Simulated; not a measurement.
# NbCuN2, r2SCAN +U: a self-consistent calculation at fixed positions

Program: an electronic-structure code (development build), plane waves with its own PAW datasets. The cell is a known structure type with other elements put in, then strained and with its atoms displaced. It was generated, and needn't be a real material.

## Input

Lengths are in Å, energies in eV and positions fractional. Keys for the starting density, mixing and convergence are left out.

```yaml
crystal:
  lattice:
    - [3.034786, 0.015826, 0.024119]
    - [-1.503687, 2.667688, -0.010604]
    - [0.035569, -1.780614, 5.850404]
  atoms:
    - { symbol: Nb, position: [0.505396, 0.003776, 0.484374] }
    - { symbol: Cu, position: [0.017277, 0.019103, 0.9995] }
    - { symbol: "N", position: [0.108084, 0.221084, 0.364829] }
    - { symbol: "N", position: [0.922866, 0.799005, 0.653189] }
kpoints:
  mp_grid: { grid: [7, 7, 3], shift: [0.5, 0.0, 0.5] }
magnetization:
  spin_polarized: true
scf:
  occupations: { method: fermi_dirac }
hamiltonian:
  pseudopotentials: { kind: paw }
  xc: r2scan
  hubbard:
    projectors: all-electron-ortho-atomic
    sites:
      - { species: Cu, l: d, u_eff: 1.35 }
      - { species: Nb, l: d, u_eff: 1.52 }
    double_counting: amf
basis:
  ecutwfc: 500
```

## Result

- Free energy: -11964.4958 eV per cell, -2991.1240 eV per atom (its zero depends on the PAW datasets)
- Energy extrapolated to zero smearing: -11964.4957 eV per cell
- Valence electrons: 42
- k-points at the start of the run: 74
- Spin: collinear, with every site's spin moment under 0.01 μB

Electrons near each atom are the smooth valence density's integral over a sphere (radii in Å: Nb 1.40, Cu 1.40, N 1.02). The spheres may overlap, only waves up to 11 Å⁻¹ are summed, and the values aren't ionic charges.

| Atom | Electrons |
|---|---|
| Nb 1 | 12.72 |
| Cu 2 | 18.35 |
| N 3 | 5.42 |
| N 4 | 5.15 |

Long-wave Fourier components of the smooth valence density, as its integral over the cell times exp(-iG·r), in electrons:

| h k l | d, Å | Re | Im |
|---|---|---|---|
| 0 0 1 | 5.851 | 1.33 | -0.60 |
| 0 0 2 | 2.925 | 19.2 | 1.59 |
| 0 1 -1 | 2.645 | 11.7 | -0.97 |
| 1 0 0 | 2.627 | 13.0 | -1.80 |
| 1 -1 0 | 2.594 | 12.4 | 0.07 |
| 0 1 0 | 2.560 | 20.3 | -1.86 |
| 1 0 -1 | 2.528 | 18.1 | -2.14 |
| 1 -1 1 | 2.526 | 19.2 | 0.60 |
| 1 0 1 | 2.284 | 12.3 | -0.27 |
| 0 1 -2 | 2.283 | 11.8 | -2.86 |
| 1 -1 -1 | 2.242 | 11.9 | -0.48 |
| 0 1 1 | 2.129 | 3.32 | -1.20 |
| 1 -1 2 | 2.117 | 3.96 | 0.03 |
| 1 0 -2 | 2.102 | 4.42 | -0.49 |

This state isn't known to be the ground state.
